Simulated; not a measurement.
# Pb3C, HSE06: a self-consistent calculation at fixed positions

Program: an electronic-structure code (development build), plane waves with its own PAW datasets. The cell is a known structure type with other elements put in, then strained and with its atoms displaced. It was generated, and needn't be a real material.

## Input

Lengths are in Å, energies in eV and positions fractional. Keys for the starting density, mixing and convergence are left out.

```yaml
crystal:
  lattice:
    - [4.725409, 0.062041, -0.001414]
    - [0.062041, 4.504812, -0.030895]
    - [-0.001414, -0.030895, 4.6506]
  atoms:
    - { symbol: Pb, position: [0.002996, 0.51847, 0.539784] }
    - { symbol: Pb, position: [0.509278, 0.00406, 0.496029] }
    - { symbol: Pb, position: [0.488356, 0.46207, 0.014462] }
    - { symbol: C, position: [0.960562, 0.017273, 0.028219] }
kpoints:
  mp_grid: { grid: [2, 3, 3], shift: [0, 0, 0] }
magnetization:
  spin_polarized: false
scf:
  occupations: { method: fermi_dirac }
hamiltonian:
  pseudopotentials: { kind: paw }
  xc: hse06
basis:
  ecutwfc: 420
```

## Result

The hybrid ran on the mesh above. Its free energy and density were then corrected to a 4×4×4 mesh, by adding the change that a PBE run showed between the two meshes.

- Free energy: -35974.9675 eV per cell, -8993.7419 eV per atom (its zero depends on the PAW datasets)
- Valence electrons: 46
- k-points at the start of the run: 10
- Spin: not polarised

Electrons near each atom are the smooth valence density's integral over a sphere (radii in Å: Pb 1.40, C 1.06). The spheres may overlap, only waves up to 11 Å⁻¹ are summed, and the values aren't ionic charges.

| Atom | Electrons |
|---|---|
| Pb 1 | 11.95 |
| Pb 2 | 11.99 |
| Pb 3 | 11.98 |
| C 4 | 3.04 |

Long-wave Fourier components of the smooth valence density, as its integral over the cell times exp(-iG·r), in electrons:

| h k l | d, Å | Re | Im |
|---|---|---|---|
| 1 0 0 | 4.724 | -7.31 | 0.43 |
| 0 0 1 | 4.650 | -6.95 | 0.80 |
| 0 1 0 | 4.503 | -6.76 | -1.83 |
| 1 0 -1 | 3.315 | -5.59 | -2.85 |
| 1 0 1 | 3.313 | -5.36 | 2.23 |
| 1 1 0 | 3.304 | -5.98 | 4.64 |
| 0 1 -1 | 3.257 | -5.26 | -0.95 |
| 1 -1 0 | 3.217 | -5.74 | -0.96 |
| 0 1 1 | 3.213 | -6.10 | -4.68 |
| 1 1 -1 | 2.707 | 21.1 | 3.24 |
| 1 1 1 | 2.681 | 20.9 | -1.48 |
| 1 -1 1 | 2.657 | 21.0 | -2.35 |
| 1 -1 -1 | 2.634 | 20.4 | 2.27 |
| 2 0 0 | 2.362 | 18.0 | 0.70 |

This state isn't known to be the ground state.
